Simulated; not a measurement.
# S10Cu6, PBE: a self-consistent calculation at fixed positions

Program: an electronic-structure code (development build), plane waves with its own PAW datasets. The cell is a known structure type with other elements put in, then strained and with its atoms displaced. It was generated, and needn't be a real material.

## Input

Lengths are in Å, energies in eV and positions fractional. Keys for the starting density, mixing and convergence are left out.

```yaml
crystal:
  lattice:
    - [6.347471, -0.020841, 0.01114]
    - [-0.02397, 7.274881, 0.081622]
    - [0.010657, 0.06789, 6.051108]
  atoms:
    - { symbol: S, position: [0.804975, 0.980811, 0.018107] }
    - { symbol: S, position: [0.172883, 0.491027, 0.466958] }
    - { symbol: Cu, position: [0.168305, 0.048243, 0.537208] }
    - { symbol: Cu, position: [0.830519, 0.476369, 0.982737] }
    - { symbol: Cu, position: [0.324566, 0.265895, 0.981201] }
    - { symbol: Cu, position: [0.653978, 0.271769, 0.499999] }
    - { symbol: Cu, position: [0.675476, 0.801144, 0.498259] }
    - { symbol: Cu, position: [0.325121, 0.743786, 0.990201] }
    - { symbol: S, position: [0.862038, 0.996134, 0.362872] }
    - { symbol: S, position: [0.189574, 0.516143, 0.847721] }
    - { symbol: S, position: [0.150414, 0.997154, 0.872224] }
    - { symbol: S, position: [0.872494, 0.502749, 0.367244] }
    - { symbol: S, position: [0.296262, 0.248736, 0.374379] }
    - { symbol: S, position: [0.65162, 0.230231, 0.842471] }
    - { symbol: S, position: [0.672199, 0.754407, 0.910937] }
    - { symbol: S, position: [0.300008, 0.780621, 0.367029] }
kpoints:
  mp_grid: { grid: [3, 3, 3], shift: [0.0, 0.0, 0.5] }
magnetization:
  spin_polarized: false
scf:
  occupations: { method: fermi_dirac }
  lower_state_search: "off"
hamiltonian:
  pseudopotentials: { kind: paw }
  xc: pbe
basis:
  ecutwfc: 420
```

## Result

- Free energy: -48768.5126 eV per cell, -3048.0320 eV per atom (its zero depends on the PAW datasets)
- Energy extrapolated to zero smearing: -48768.4085 eV per cell
- Valence electrons: 174
- k-points at the start of the run: 14
- Spin: not polarised

Electrons near each atom are the smooth valence density's integral over a sphere (radii in Å: S 1.32, Cu 1.40). The spheres may overlap, only waves up to 11 Å⁻¹ are summed, and the values aren't ionic charges.

| Atom | Electrons |
|---|---|
| S 1 | 5.68 |
| S 2 | 5.75 |
| Cu 3 | 19.49 |
| Cu 4 | 18.61 |
| Cu 5 | 18.84 |
| Cu 6 | 18.75 |
| Cu 7 | 18.70 |
| Cu 8 | 19.06 |
| S 9 | 5.73 |
| S 10 | 5.60 |
| S 11 | 5.57 |
| S 12 | 5.55 |
| S 13 | 5.95 |
| S 14 | 5.56 |
| S 15 | 5.66 |
| S 16 | 5.34 |

Long-wave Fourier components of the smooth valence density, as its integral over the cell times exp(-iG·r), in electrons:

| h k l | d, Å | Re | Im |
|---|---|---|---|
| 0 1 0 | 7.273 | 1.95 | -7.61 |
| 1 0 0 | 6.347 | -9.65 | -3.25 |
| 0 0 1 | 6.050 | 0.21 | 7.26 |
| 1 -1 0 | 4.798 | 2.69 | -15.0 |
| 1 1 0 | 4.767 | -4.04 | -16.4 |
| 0 1 1 | 4.703 | -25.3 | 6.95 |
| 0 1 -1 | 4.601 | -32.7 | 4.14 |
| 1 0 1 | 4.387 | 3.22 | -22.1 |
| 1 0 -1 | 4.371 | -4.75 | -19.3 |
| 1 -1 -1 | 3.782 | -20.1 | -1.53 |
| 1 1 1 | 3.776 | -0.18 | -0.49 |
| 1 -1 1 | 3.737 | -10.2 | 2.12 |
| 1 1 -1 | 3.713 | -6.76 | -3.35 |
| 0 2 0 | 3.637 | -24.3 | 12.4 |

This state isn't known to be the ground state.
